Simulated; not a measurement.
# IrCd2Na3O6, PBEsol with spin-orbit coupling: a self-consistent calculation at fixed positions

Program: an electronic-structure code (development build), plane waves with its own PAW datasets. The cell is strained, with displaced atoms. It was generated, and needn't be a real material.

## Input

Lengths are in Å, energies in eV and positions fractional. Keys for the starting density, mixing and convergence are left out.

```yaml
crystal:
  lattice:
    - [2.82575, 5.019056, 0.015149]
    - [2.88175, -5.051473, 0.089299]
    - [1.857712, 0.02942, -5.380887]
  atoms:
    - { symbol: Ir, position: [0.027622, 0.019883, 0.009942] }
    - { symbol: Cd, position: [0.666836, 0.33819, 0.009473] }
    - { symbol: Cd, position: [0.332073, 0.671711, 0.989841] }
    - { symbol: Na, position: [0.541554, 0.501498, 0.51014] }
    - { symbol: Na, position: [0.834744, 0.157228, 0.514443] }
    - { symbol: Na, position: [0.189812, 0.863196, 0.48555] }
    - { symbol: O, position: [0.61552, 0.925972, 0.210097] }
    - { symbol: O, position: [0.086144, 0.388723, 0.76688] }
    - { symbol: O, position: [0.356117, 0.044772, 0.785572] }
    - { symbol: O, position: [0.941368, 0.657455, 0.216828] }
    - { symbol: O, position: [0.756449, 0.793203, 0.820661] }
    - { symbol: O, position: [0.242724, 0.257189, 0.209665] }
kpoints:
  mp_grid: { grid: [4, 4, 4], shift: [0.0, 0.5, 0.5] }
magnetization:
  noncollinear: true
  spin_orbit: true
scf:
  occupations: { method: gaussian, width: 0.074 }
hamiltonian:
  pseudopotentials: { kind: paw_fr }
  xc: pbesol
basis:
  ecutwfc: 420
```

## Result

- Free energy: -35994.8191 eV per cell, -2999.5683 eV per atom (its zero depends on the PAW datasets)
- Energy extrapolated to zero smearing: -35994.8189 eV per cell
- Valence electrons: 120
- k-points at the start of the run: 32
- Spin: spinor wavefunctions, with every site's spin moment under 0.01 μB

Electrons near each atom are the smooth valence density's integral over a sphere (radii in Å: Ir 1.40, Cd 1.40, Na 1.40, O 0.95). The spheres may overlap, only waves up to 11 Å⁻¹ are summed, and the values aren't ionic charges.

| Atom | Electrons |
|---|---|
| Ir 1 | 16.07 |
| Cd 2 | 18.69 |
| Cd 3 | 18.90 |
| Na 4 | 8.39 |
| Na 5 | 8.42 |
| Na 6 | 8.45 |
| O 7 | 5.54 |
| O 8 | 5.54 |
| O 9 | 5.61 |
| O 10 | 5.60 |
| O 11 | 5.60 |
| O 12 | 5.62 |

Long-wave Fourier components of the smooth valence density, as its integral over the cell times exp(-iG·r), in electrons:

| h k l | d, Å | Re | Im |
|---|---|---|---|
| 0 0 1 | 5.413 | 33.0 | -0.50 |
| 1 -1 0 | 5.035 | 0.70 | -1.42 |
| 0 1 0 | 4.809 | 2.21 | 0.18 |
| 1 0 0 | 4.748 | -1.43 | -2.38 |
| 0 1 1 | 4.194 | -2.29 | 0.50 |
| 1 0 1 | 4.192 | -0.59 | -3.42 |
| 1 -1 1 | 3.714 | -6.04 | -0.55 |
| 1 -1 -1 | 3.660 | 1.48 | 2.19 |
| 0 1 -1 | 3.197 | -4.63 | 1.60 |
| 1 0 -1 | 3.162 | -5.34 | -1.49 |
| 1 -2 0 | 2.875 | 12.9 | 2.89 |
| 2 -1 0 | 2.836 | 13.9 | 2.95 |
| 1 1 1 | 2.797 | 14.9 | 1.07 |
| 1 -2 -1 | 2.715 | 30.5 | -0.88 |

This state isn't known to be the ground state.
